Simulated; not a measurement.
# Pr2CoO2P2, PBE: a self-consistent calculation at fixed positions

Program: an electronic-structure code (development build), plane waves with its own PAW datasets. The cell is a crystal's, with a point defect. It was generated, and needn't be a real material.

## Input

Lengths are in Å, energies in eV and positions fractional. Keys for the starting density, mixing and convergence are left out.

```yaml
crystal:
  lattice:
    - [3.99953, 0.008034, -0.001058]
    - [0.008034, 3.997878, 0.002757]
    - [-0.002283, 0.005946, 8.618307]
  atoms:
    - { symbol: Pr, position: [0.281661, 0.248674, 0.140443] }
    - { symbol: Pr, position: [0.758701, 0.758561, 0.85895] }
    - { symbol: Co, position: [0.238948, 0.749916, 0.502189] }
    - { symbol: O, position: [0.757236, 0.245805, 0.995092] }
    - { symbol: O, position: [0.243171, 0.760221, 0.011064] }
    - { symbol: P, position: [0.224576, 0.279451, 0.655014] }
    - { symbol: P, position: [0.706865, 0.746383, 0.33598] }
kpoints:
  mp_grid: { grid: [5, 5, 2], shift: [0.5, 0.5, 0.0] }
magnetization:
  spin_polarized: false
scf:
  occupations: { method: fermi_dirac, width: 0.0688 }
  lower_state_search: "off"
hamiltonian:
  pseudopotentials: { kind: paw }
  xc: pbe
total_charge: -1
basis:
  ecutwfc: 420
```

## Result

- Free energy: -21638.1666 eV per cell, -3091.1667 eV per atom (its zero depends on the PAW datasets)
- Energy extrapolated to zero smearing: -21637.9430 eV per cell
- Valence electrons: 66
- k-points at the start of the run: 26
- Spin: not polarised

Electrons near each atom are the smooth valence density's integral over a sphere (radii in Å: Pr 1.40, Co 1.39, O 0.95, P 1.39). The spheres may overlap, only waves up to 11 Å⁻¹ are summed, and the values aren't ionic charges.

| Atom | Electrons |
|---|---|
| Pr 1 | 10.56 |
| Pr 2 | 10.53 |
| Co 3 | 16.54 |
| O 4 | 5.72 |
| O 5 | 5.73 |
| P 6 | 4.42 |
| P 7 | 4.40 |

Long-wave Fourier components of the smooth valence density, as its integral over the cell times exp(-iG·r), in electrons:

| h k l | d, Å | Re | Im |
|---|---|---|---|
| 0 0 1 | 8.618 | 5.01 | -0.12 |
| 0 0 2 | 4.309 | 19.1 | -0.98 |
| 1 0 0 | 3.999 | -0.03 | -14.0 |
| 0 1 0 | 3.998 | 0.32 | 14.1 |
| 1 0 -1 | 3.629 | 5.93 | 11.5 |
| 0 1 1 | 3.629 | -5.32 | -13.7 |
| 1 0 1 | 3.627 | -7.98 | 16.2 |
| 0 1 -1 | 3.625 | 7.41 | -13.5 |
| 0 1 2 | 2.933 | -11.9 | 12.6 |
| 1 0 -2 | 2.932 | 16.3 | -13.2 |
| 1 0 2 | 2.931 | -13.2 | -11.9 |
| 0 1 -2 | 2.929 | 12.8 | 11.7 |
| 0 0 3 | 2.873 | -9.80 | 0.23 |
| 1 1 0 | 2.833 | 7.75 | 1.82 |

This state isn't known to be the ground state.
